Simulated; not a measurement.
# Se4CrNb2, r2SCANh: a self-consistent calculation at fixed positions

Program: an electronic-structure code (development build), plane waves with its own PAW datasets. The cell is strained, with displaced atoms. It was generated, and needn't be a real material. It carries a charge of +2 e.

## Input

Lengths are in Å, energies in eV and positions fractional. Keys for the starting density, mixing and convergence are left out.

```yaml
crystal:
  lattice:
    - [-0.007273, 3.42388, -0.015119]
    - [3.856438, -1.744108, 5.365513]
    - [2.919963, 0.017511, -5.337774]
  atoms:
    - { symbol: Se, position: [0.54658, 0.267399, 0.953503] }
    - { symbol: Se, position: [0.382767, 0.697549, 0.982794] }
    - { symbol: Cr, position: [0.965675, 0.926884, 0.980272] }
    - { symbol: Se, position: [0.826657, 0.796729, 0.518904] }
    - { symbol: Se, position: [0.124847, 0.21201, 0.441725] }
    - { symbol: Nb, position: [0.250415, 0.526817, 0.301129] }
    - { symbol: Nb, position: [0.762043, 0.507407, 0.651623] }
kpoints:
  mp_grid: { grid: [4, 2, 2], shift: [0, 0, 0] }
magnetization:
  spin_polarized: false
scf:
  occupations: { method: fermi_dirac, width: 0.0165 }
hamiltonian:
  pseudopotentials: { kind: paw }
  xc: r2scanh
total_charge: 2
basis:
  ecutwfc: 500
```

## Result

The hybrid ran on the mesh above. Its free energy and density were then corrected to a 6×3×4 mesh, by adding the change that an r2SCAN run showed between the two meshes.

- Free energy: -34450.1750 eV per cell, -4921.4536 eV per atom (its zero depends on the PAW datasets)
- Valence electrons: 102
- k-points at the start of the run: 12
- Spin: not polarised

Electrons near each atom are the smooth valence density's integral over a sphere (radii in Å: Se 1.40, Cr 1.40, Nb 1.40). The spheres may overlap, only waves up to 11 Å⁻¹ are summed, and the values aren't ionic charges.

| Atom | Electrons |
|---|---|
| Se 1 | 14.91 |
| Se 2 | 15.47 |
| Cr 3 | 13.37 |
| Se 4 | 15.40 |
| Se 5 | 15.17 |
| Nb 6 | 11.55 |
| Nb 7 | 11.62 |

Long-wave Fourier components of the smooth valence density, as the integral over the cell of the density times exp(-iG·r), in electrons:

| h k l | d, Å | Re | Im |
|---|---|---|---|
| 0 1 0 | 5.951 | -8.85 | 6.86 |
| 0 0 1 | 5.487 | 2.95 | 2.31 |
| 0 1 -1 | 5.346 | 10.2 | 2.78 |
| 0 1 1 | 3.373 | 1.89 | 3.87 |
| 1 -1 0 | 3.297 | 22.6 | 0.58 |
| 1 0 0 | 3.283 | 3.95 | -0.21 |
| 0 2 -1 | 3.275 | 3.91 | 4.67 |
| 0 1 -2 | 3.041 | 4.25 | 2.31 |
| 1 -1 1 | 2.991 | 0.32 | -5.06 |
| 1 0 -1 | 2.976 | -5.30 | -2.02 |
| 0 2 0 | 2.976 | -19.4 | 1.28 |
| 0 0 2 | 2.744 | 37.7 | 12.4 |
| 1 -1 -1 | 2.686 | -29.4 | -2.79 |
| 1 0 1 | 2.682 | -34.1 | -9.92 |

This state isn't known to be the ground state. Spin polarisation was switched off, and a magnetic state may lie much lower.
